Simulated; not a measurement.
# S8Pr6, PBE: a self-consistent calculation at fixed positions

Program: an electronic-structure code (development build), plane waves with its own PAW datasets. The cell is strained, with displaced atoms. It was generated, and needn't be a real material.

## Input

Lengths are in Å, energies in eV and positions fractional. Keys for the starting density, mixing and convergence are left out.

```yaml
crystal:
  lattice:
    - [-4.265253, 4.185733, 4.184498]
    - [4.238867, -4.198882, 4.171261]
    - [4.187317, 4.120945, -4.197647]
  atoms:
    - { symbol: S, position: [0.209995, 0.189164, 0.185005] }
    - { symbol: S, position: [0.833204, 0.497382, 0.02879] }
    - { symbol: S, position: [0.518871, 0.981594, 0.3255] }
    - { symbol: S, position: [0.039346, 0.868243, 0.504314] }
    - { symbol: S, position: [0.364105, 0.511004, 0.995621] }
    - { symbol: S, position: [0.651566, 0.66166, 0.61606] }
    - { symbol: S, position: [0.004255, 0.301004, 0.528184] }
    - { symbol: S, position: [0.471869, 0.982789, 0.817045] }
    - { symbol: Pr, position: [0.246507, 0.585919, 0.387283] }
    - { symbol: Pr, position: [0.380429, 0.227992, 0.646416] }
    - { symbol: Pr, position: [0.720199, 0.862042, 0.156489] }
    - { symbol: Pr, position: [0.101828, 0.733823, 0.866814] }
    - { symbol: Pr, position: [0.623264, 0.360012, 0.234595] }
    - { symbol: Pr, position: [0.868132, 0.110109, 0.765837] }
kpoints:
  mp_grid: { grid: [3, 3, 3], shift: [0.0, 0.0, 0.0] }
magnetization:
  spin_polarized: false
scf:
  occupations: { method: fermi_dirac }
  lower_state_search: "off"
hamiltonian:
  pseudopotentials: { kind: paw }
  xc: pbe
basis:
  ecutwfc: 420
```

## Result

- Free energy: -48846.5081 eV per cell, -3489.0363 eV per atom (its zero depends on the PAW datasets)
- Energy extrapolated to zero smearing: -48845.3170 eV per cell
- Valence electrons: 126
- k-points at the start of the run: 14
- Spin: not polarised

Electrons near each atom are the smooth valence density's integral over a sphere (radii in Å: S 1.32, Pr 1.40). The spheres may overlap, only waves up to 11 Å⁻¹ are summed, and the values aren't ionic charges.

| Atom | Electrons |
|---|---|
| S 1 | 5.48 |
| S 2 | 5.47 |
| S 3 | 5.54 |
| S 4 | 5.53 |
| S 5 | 5.54 |
| S 6 | 5.50 |
| S 7 | 5.46 |
| S 8 | 5.51 |
| Pr 9 | 10.53 |
| Pr 10 | 10.62 |
| Pr 11 | 10.70 |
| Pr 12 | 10.42 |
| Pr 13 | 10.55 |
| Pr 14 | 10.49 |

Long-wave Fourier components of the smooth valence density, as its integral over the cell times exp(-iG·r), in electrons:

| h k l | d, Å | Re | Im |
|---|---|---|---|
| 1 -1 0 | 5.971 | 1.13 | 1.30 |
| 1 0 -1 | 5.952 | -5.44 | -1.86 |
| 0 1 0 | 5.914 | 0.56 | -1.41 |
| 0 1 -1 | 5.900 | -3.04 | -4.01 |
| 1 0 0 | 5.881 | -3.84 | -0.39 |
| 0 0 1 | 5.860 | -1.42 | -0.35 |
| 1 -1 -1 | 4.213 | -4.64 | -1.51 |
| 1 1 -1 | 4.178 | 0.62 | -2.72 |
| 1 -1 1 | 4.153 | 0.45 | -4.70 |
| 2 -1 -1 | 3.454 | -1.16 | 10.3 |
| 1 -2 0 | 3.443 | 5.60 | 10.6 |
| 2 0 -1 | 3.426 | 10.7 | -12.6 |
| 1 -2 1 | 3.423 | -4.83 | -8.37 |
| 2 -1 0 | 3.423 | -6.32 | 8.84 |

This state isn't known to be the ground state.
